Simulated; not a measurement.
# Ni4H4Sn4Ce4, PBE: a self-consistent calculation at fixed positions

Program: an electronic-structure code (development build), plane waves with its own PAW datasets. The cell matches entry 1533267 of the Crystallography Open Database, at 0.985 times its volume per atom.

## Input

Lengths are in Å, energies in eV and positions fractional. Keys for the starting density, mixing and convergence are left out.

```yaml
crystal:
  lattice:
    - [7.201408, 0.0, 0.0]
    - [0.0, 8.403301, 0.0]
    - [0.0, 0.0, 4.375766]
  atoms:
    - { symbol: Ni, position: [0.7868, 0.8999, 0.233] }
    - { symbol: Ni, position: [0.2132, 0.1001, 0.733] }
    - { symbol: Ni, position: [0.7132, 0.3999, 0.733] }
    - { symbol: Ni, position: [0.2868, 0.6001, 0.233] }
    - { symbol: H, position: [0.4325, 0.0757, 0.768] }
    - { symbol: H, position: [0.5675, 0.9243, 0.268] }
    - { symbol: H, position: [0.0675, 0.5757, 0.268] }
    - { symbol: H, position: [0.9325, 0.4243, 0.768] }
    - { symbol: Sn, position: [0.6729, 0.5753, 0.259] }
    - { symbol: Sn, position: [0.3271, 0.4247, 0.759] }
    - { symbol: Sn, position: [0.8271, 0.0753, 0.759] }
    - { symbol: Sn, position: [0.1729, 0.9247, 0.259] }
    - { symbol: Ce, position: [0.01, 0.3063, 0.211] }
    - { symbol: Ce, position: [0.99, 0.6937, 0.711] }
    - { symbol: Ce, position: [0.49, 0.8063, 0.711] }
    - { symbol: Ce, position: [0.51, 0.1937, 0.211] }
kpoints:
  mp_grid: { grid: [3, 2, 4], shift: [0.0, 0.5, 0.0] }
magnetization:
  spin_polarized: false
scf:
  occupations: { method: methfessel_paxton, width: 0.1036 }
  lower_state_search: "off"
hamiltonian:
  pseudopotentials: { kind: paw }
  xc: pbe
basis:
  ecutwfc: 420
```

## Result

- Free energy: -73829.8384 eV per cell, -4614.3649 eV per atom (its zero depends on the PAW datasets)
- Energy extrapolated to zero smearing: -73829.8422 eV per cell
- Valence electrons: 180
- k-points at the start of the run: 6
- Spin: not polarised

Electrons near each atom are the smooth valence density's integral over a sphere (radii in Å: Ni 1.38, H 0.66, Sn 1.40, Ce 1.40). The spheres may overlap, only waves up to 11 Å⁻¹ are summed, and the values aren't ionic charges.

| Atom | Electrons |
|---|---|
| Ni 1 | 17.76 |
| Ni 2 | 17.76 |
| Ni 3 | 17.76 |
| Ni 4 | 17.76 |
| H 5 | 0.70 |
| H 6 | 0.70 |
| H 7 | 0.70 |
| H 8 | 0.70 |
| Sn 9 | 12.40 |
| Sn 10 | 12.40 |
| Sn 11 | 12.40 |
| Sn 12 | 12.40 |
| Ce 13 | 9.38 |
| Ce 14 | 9.38 |
| Ce 15 | 9.38 |
| Ce 16 | 9.38 |

Long-wave Fourier components of the smooth valence density, as its integral over the cell times exp(-iG·r), in electrons:

| h k l | d, Å | Re | Im |
|---|---|---|---|
| 1 1 0 | 5.468 | 16.5 | 0.00 |
| 1 -1 0 | 5.468 | 16.5 | 0.00 |
| 0 2 0 | 4.202 | 23.6 | 0.00 |
| 0 1 1 | 3.881 | 31.2 | -3.45 |
| 0 1 -1 | 3.881 | -31.2 | -3.45 |
| 1 2 0 | 3.629 | -27.7 | 0.00 |
| 1 -2 0 | 3.629 | 27.7 | 0.00 |
| 2 0 0 | 3.601 | -48.5 | 0.00 |
| 1 1 1 | 3.417 | 18.2 | 6.47 |
| 1 1 -1 | 3.417 | -18.2 | 6.47 |
| 1 -1 1 | 3.417 | 18.2 | 6.47 |
| 1 -1 -1 | 3.417 | -18.2 | 6.47 |
| 2 1 0 | 3.310 | -3.17 | 0.00 |
| 2 -1 0 | 3.310 | 3.17 | 0.00 |

This state isn't known to be the ground state.
